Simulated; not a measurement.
# Bi2Pd2, PBE: a self-consistent calculation at fixed positions

Program: an electronic-structure code (development build), plane waves with its own PAW datasets. The cell is a known structure type with other elements put in, at an estimated volume. It was generated, and needn't be a real material.

## Input

Lengths are in Å, energies in eV and positions fractional. Keys for the starting density, mixing and convergence are left out.

```yaml
crystal:
  lattice:
    - [4.564152, 0.0, 0.0]
    - [0.0, 4.564152, 0.0]
    - [0.0, 0.0, 3.93252]
  atoms:
    - { symbol: Bi, position: [0.0, 0.0, 0.0] }
    - { symbol: Pd, position: [0.0, 0.5, 0.5] }
    - { symbol: Pd, position: [0.5, 0.0, 0.5] }
    - { symbol: Bi, position: [0.5, 0.5, 0.0] }
kpoints:
  mp_grid: { grid: [4, 4, 5], shift: [0.5, 0.5, 0.0] }
magnetization:
  spin_polarized: false
scf:
  occupations: { method: fermi_dirac, width: 0.015 }
  lower_state_search: "off"
hamiltonian:
  pseudopotentials: { kind: paw }
  xc: pbe
basis:
  ecutwfc: 420
```

## Result

- Free energy: -38739.3481 eV per cell, -9684.8370 eV per atom (its zero depends on the PAW datasets)
- Energy extrapolated to zero smearing: -38739.3462 eV per cell
- Valence electrons: 66
- k-points at the start of the run: 9
- Spin: not polarised

Electrons near each atom are the smooth valence density's integral over a sphere (radii in Å: Bi 1.40, Pd 1.40). The spheres may overlap, only waves up to 11 Å⁻¹ are summed, and the values aren't ionic charges.

| Atom | Electrons |
|---|---|
| Bi 1 | 12.85 |
| Pd 2 | 17.24 |
| Pd 3 | 17.24 |
| Bi 4 | 12.85 |

Long-wave Fourier components of the smooth valence density, as its integral over the cell times exp(-iG·r), in electrons:

| h k l | d, Å | Re | Im |
|---|---|---|---|
| 0 0 1 | 3.933 | -7.74 | 0.00 |
| 1 1 0 | 3.227 | -7.71 | 0.00 |
| 1 -1 0 | 3.227 | -7.71 | 0.00 |
| 1 1 1 | 2.495 | 32.2 | 0.00 |
| 1 1 -1 | 2.495 | 32.2 | 0.00 |
| 1 -1 1 | 2.495 | 32.2 | 0.00 |
| 1 -1 -1 | 2.495 | 32.2 | 0.00 |
| 0 2 0 | 2.282 | 28.7 | 0.00 |
| 2 0 0 | 2.282 | 28.7 | 0.00 |
| 0 2 1 | 1.974 | -5.97 | 0.00 |
| 0 2 -1 | 1.974 | -5.97 | 0.00 |
| 2 0 1 | 1.974 | -5.97 | 0.00 |
| 2 0 -1 | 1.974 | -5.97 | 0.00 |
| 0 0 2 | 1.966 | 22.9 | 0.00 |

This state isn't known to be the ground state.
